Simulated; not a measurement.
# Cr2O2Cl2, a composed functional: a self-consistent calculation at fixed positions

Program: an electronic-structure code (development build), plane waves with its own PAW datasets. The cell is a crystal's, with a point defect. It was generated, and needn't be a real material.

## Input

Lengths are in Å, energies in eV and positions fractional. Keys for the starting density, mixing and convergence are left out.

```yaml
crystal:
  lattice:
    - [3.699886, 0.022291, -0.043312]
    - [0.01865, 3.073126, -0.136702]
    - [-0.093733, -0.353598, 8.107314]
  atoms:
    - { symbol: Cr, position: [0.251538, 0.320236, 0.089673], spin: 3.0 }
    - { symbol: Cr, position: [0.765567, 0.736622, 0.874567], spin: -3.0 }
    - { symbol: O, position: [0.262576, 0.743433, 0.97537], spin: 0.0 }
    - { symbol: Cl, position: [0.734719, 0.258307, 0.04274], spin: 0.0 }
    - { symbol: Cl, position: [0.245853, 0.737898, 0.316777], spin: 0.0 }
    - { symbol: O, position: [0.769781, 0.213823, 0.673665], spin: 0.0 }
kpoints:
  mp_grid: { grid: [5, 6, 3], shift: [0, 0, 0] }
magnetization:
  spin_polarized: true
scf:
  occupations: { method: fermi_dirac }
hamiltonian:
  pseudopotentials: { kind: paw }
  xc: { preset: r2scan0, exx: 0.104 }
total_charge: 1
basis:
  ecutwfc: 500
```

## Result

- Free energy: -10069.8222 eV per cell, -1678.3037 eV per atom (its zero depends on the PAW datasets)
- Energy extrapolated to zero smearing: -10069.8218 eV per cell
- Valence electrons: 53
- k-points at the start of the run: 46
- Spin: collinear
- Total spin moment of the cell: about 1.0 μB

Electrons near each atom are the smooth valence density's integral over a sphere (radii in Å: Cr 1.40, O 0.95, Cl 1.28). The spheres may overlap, only waves up to 11 Å⁻¹ are summed, and the values aren't ionic charges. The spin moments are the program's own, from other spheres that don't overlap.

| Atom | Electrons | Spin moment, μB |
|---|---|---|
| Cr 1 | 15.90 | 1.84 |
| Cr 2 | 13.95 | -2.44 |
| O 3 | 5.99 | 0.06 |
| Cl 4 | 7.45 | 0.03 |
| Cl 5 | 6.17 | 0.10 |
| O 6 | 5.22 | 1.05 |

Long-wave Fourier components of the smooth valence density, as its integral over the cell times exp(-iG·r), in electrons:

| h k l | d, Å | Re | Im |
|---|---|---|---|
| 0 0 1 | 8.082 | 26.5 | 0.70 |
| 0 0 2 | 4.041 | 7.60 | -0.44 |
| 1 0 0 | 3.699 | 0.84 | -0.19 |
| 1 0 -1 | 3.392 | 18.0 | -4.11 |
| 1 0 1 | 3.335 | -18.7 | -1.72 |
| 0 1 0 | 3.064 | -4.59 | 1.07 |
| 0 1 -1 | 2.952 | 1.17 | -1.70 |
| 0 1 1 | 2.785 | -10.1 | 3.75 |
| 1 0 -2 | 2.760 | 7.51 | -6.03 |
| 1 0 2 | 2.698 | -9.40 | -4.79 |
| 0 0 3 | 2.694 | 5.41 | -2.20 |
| 0 1 -2 | 2.552 | 20.3 | -3.27 |
| 1 1 0 | 2.372 | -3.06 | 4.19 |
| 1 -1 0 | 2.348 | 3.28 | 3.34 |

This state isn't known to be the ground state. A hybrid can settle in a wrong state on a partly filled d or f shell, so these values are doubtful.
